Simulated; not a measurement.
# SeS3Re2Sc2, a composed functional: a self-consistent calculation at fixed positions

Program: an electronic-structure code (development build), plane waves with its own PAW datasets. The cell is a crystal's, with a point defect. It was generated, and needn't be a real material.

## Input

Lengths are in Å, energies in eV and positions fractional. Keys for the starting density, mixing and convergence are left out.

```yaml
crystal:
  lattice:
    - [5.846398, 3.380595, 0.012227]
    - [-1.94337, 3.371192, 0.018199]
    - [1.946636, 3.407403, 6.334489]
  atoms:
    - { symbol: Se, position: [0.295285, 0.602187, 0.764136] }
    - { symbol: S, position: [0.768068, 0.127366, 0.781899] }
    - { symbol: S, position: [0.185259, 0.850385, 0.255902] }
    - { symbol: S, position: [0.722027, 0.376317, 0.248692] }
    - { symbol: Re, position: [0.465055, 0.782001, 0.413705] }
    - { symbol: Re, position: [0.965904, 0.300604, 0.415928] }
    - { symbol: Sc, position: [0.001593, 0.012099, 0.995618] }
    - { symbol: Sc, position: [0.493374, 0.497918, 0.992099] }
kpoints:
  mp_grid: { grid: [3, 5, 3], shift: [0.0, 0.0, 0.0] }
magnetization:
  spin_polarized: false
scf:
  occupations: { method: fermi_dirac, width: 0.0246 }
  lower_state_search: "off"
hamiltonian:
  pseudopotentials: { kind: paw }
  xc: { exchange: rpw86, correlation: vwn5 }
basis:
  ecutwfc: 420
```

## Result

- Free energy: -34762.4474 eV per cell, -4345.3059 eV per atom (its zero depends on the PAW datasets)
- Energy extrapolated to zero smearing: -34762.4415 eV per cell
- Valence electrons: 86
- k-points at the start of the run: 23
- Spin: not polarised

Electrons near each atom are the smooth valence density's integral over a sphere (radii in Å: Se 1.40, S 1.32, Re 1.40, Sc 1.40). The spheres may overlap, only waves up to 11 Å⁻¹ are summed, and the values aren't ionic charges.

| Atom | Electrons |
|---|---|
| Se 1 | 15.54 |
| S 2 | 5.59 |
| S 3 | 5.67 |
| S 4 | 5.59 |
| Re 5 | 13.66 |
| Re 6 | 13.68 |
| Sc 7 | 9.57 |
| Sc 8 | 9.56 |

Long-wave Fourier components of the smooth valence density, as its integral over the cell times exp(-iG·r), in electrons:

| h k l | d, Å | Re | Im |
|---|---|---|---|
| 0 0 1 | 6.319 | -1.32 | -2.99 |
| 1 0 1 | 5.965 | 8.81 | -5.09 |
| 1 0 0 | 5.947 | -2.39 | -9.11 |
| 0 1 1 | 3.729 | -3.64 | -7.42 |
| 0 1 0 | 3.709 | -8.98 | 4.81 |
| 1 0 2 | 3.580 | 3.59 | 6.89 |
| 1 0 -1 | 3.568 | -8.67 | 3.28 |
| 2 0 1 | 3.377 | -8.54 | -21.2 |
| 1 1 1 | 3.373 | -5.15 | 23.8 |
| 1 -1 0 | 3.370 | -4.19 | 25.2 |
| 0 0 2 | 3.159 | 1.84 | 19.7 |
| 1 1 2 | 2.988 | 9.56 | -11.0 |
| 2 0 2 | 2.983 | 28.1 | 11.4 |
| 1 -1 -1 | 2.981 | 27.6 | -12.1 |

This state isn't known to be the ground state.
